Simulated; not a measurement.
# Ti10As10, PBE: a self-consistent calculation at fixed positions

Program: an electronic-structure code (development build), plane waves with its own PAW datasets. The cell is a slab in vacuum. It was generated, and needn't be a real material.

## Input

Lengths are in Å, energies in eV and positions fractional. Keys for the starting density, mixing and convergence are left out.

```yaml
crystal:
  lattice:
    - [3.679308, 0.0, 0.0]
    - [1.649595, -3.11767, 0.0]
    - [0.0, 0.0, 43.41095766]
  atoms:
    - { symbol: Ti, position: [0.326016, 0.485706, 0.17095666] }
    - { symbol: Ti, position: [0.054488, 0.152802, 0.24125607] }
    - { symbol: Ti, position: [0.648741, 0.866381, 0.31157637] }
    - { symbol: Ti, position: [0.23431, 0.636575, 0.37777231] }
    - { symbol: Ti, position: [0.886001, 0.377662, 0.44950193] }
    - { symbol: Ti, position: [0.434349, 0.113794, 0.51810476] }
    - { symbol: Ti, position: [0.130806, 0.790705, 0.59032794] }
    - { symbol: Ti, position: [0.661357, 0.590145, 0.65525907] }
    - { symbol: Ti, position: [0.295219, 0.312686, 0.72322297] }
    - { symbol: Ti, position: [0.87814, 0.043562, 0.79244646] }
    - { symbol: As, position: [0.734105, 0.750601, 0.20660471] }
    - { symbol: As, position: [0.276277, 0.526273, 0.2754008] }
    - { symbol: As, position: [0.933108, 0.246657, 0.34850403] }
    - { symbol: As, position: [0.504014, 0.054485, 0.41222171] }
    - { symbol: As, position: [0.158678, 0.739757, 0.48307649] }
    - { symbol: As, position: [0.746113, 0.483165, 0.55268734] }
    - { symbol: As, position: [0.307385, 0.210687, 0.62252365] }
    - { symbol: As, position: [0.982978, 0.963619, 0.69032129] }
    - { symbol: As, position: [0.550476, 0.709537, 0.75670352] }
    - { symbol: As, position: [0.195897, 0.406926, 0.82904334] }
kpoints:
  mp_grid: { grid: [6, 6, 1], shift: [0.0, 0.0, 0.0] }
magnetization:
  spin_polarized: false
scf:
  occupations: { method: fermi_dirac }
hamiltonian:
  pseudopotentials: { kind: paw }
  xc: pbe
basis:
  ecutwfc: 420
efield:
  axis: 3
  dipole_correction: true
```

## Result

- Free energy: -73569.1316 eV per cell, -3678.4566 eV per atom (its zero depends on the PAW datasets)
- Energy extrapolated to zero smearing: -73568.8588 eV per cell
- Valence electrons: 270
- k-points at the start of the run: 20
- Spin: not polarised

Electrons near each atom are the smooth valence density's integral over a sphere (radii in Å: Ti 1.40, As 1.40). The spheres may overlap, only waves up to 11 Å⁻¹ are summed, and the values aren't ionic charges.

| Atom | Electrons |
|---|---|
| Ti 1 | 10.62 |
| Ti 2 | 11.08 |
| Ti 3 | 10.90 |
| Ti 4 | 11.25 |
| Ti 5 | 10.97 |
| Ti 6 | 11.00 |
| Ti 7 | 11.12 |
| Ti 8 | 11.07 |
| Ti 9 | 11.13 |
| Ti 10 | 10.90 |
| As 11 | 14.40 |
| As 12 | 14.45 |
| As 13 | 14.55 |
| As 14 | 14.39 |
| As 15 | 14.48 |
| As 16 | 14.35 |
| As 17 | 14.64 |
| As 18 | 14.46 |
| As 19 | 14.45 |
| As 20 | 13.92 |

Long-wave Fourier components of the smooth valence density, as its integral over the cell times exp(-iG·r), in electrons:

| h k l | d, Å | Re | Im |
|---|---|---|---|
| 0 0 1 | 43.411 | -103 | 1.95 |
| 0 0 2 | 21.706 | -58.1 | 0.62 |
| 0 0 3 | 14.470 | -6.55 | -0.65 |
| 0 0 4 | 10.853 | 17.9 | 1.19 |
| 0 0 5 | 8.682 | 24.2 | -1.43 |
| 0 0 6 | 7.235 | 9.61 | -3.80 |
| 0 0 7 | 6.202 | -10.8 | 1.59 |
| 0 0 8 | 5.426 | -8.06 | 4.86 |
| 0 0 9 | 4.823 | -13.2 | -0.34 |
| 0 0 10 | 4.341 | 0.88 | 0.23 |
| 0 0 11 | 3.946 | 14.6 | -4.38 |
| 0 0 12 | 3.618 | 4.64 | -5.28 |
| 0 0 13 | 3.339 | 2.08 | 2.15 |
| 1 0 0 | 3.252 | 5.36 | -19.3 |

This state isn't known to be the ground state.
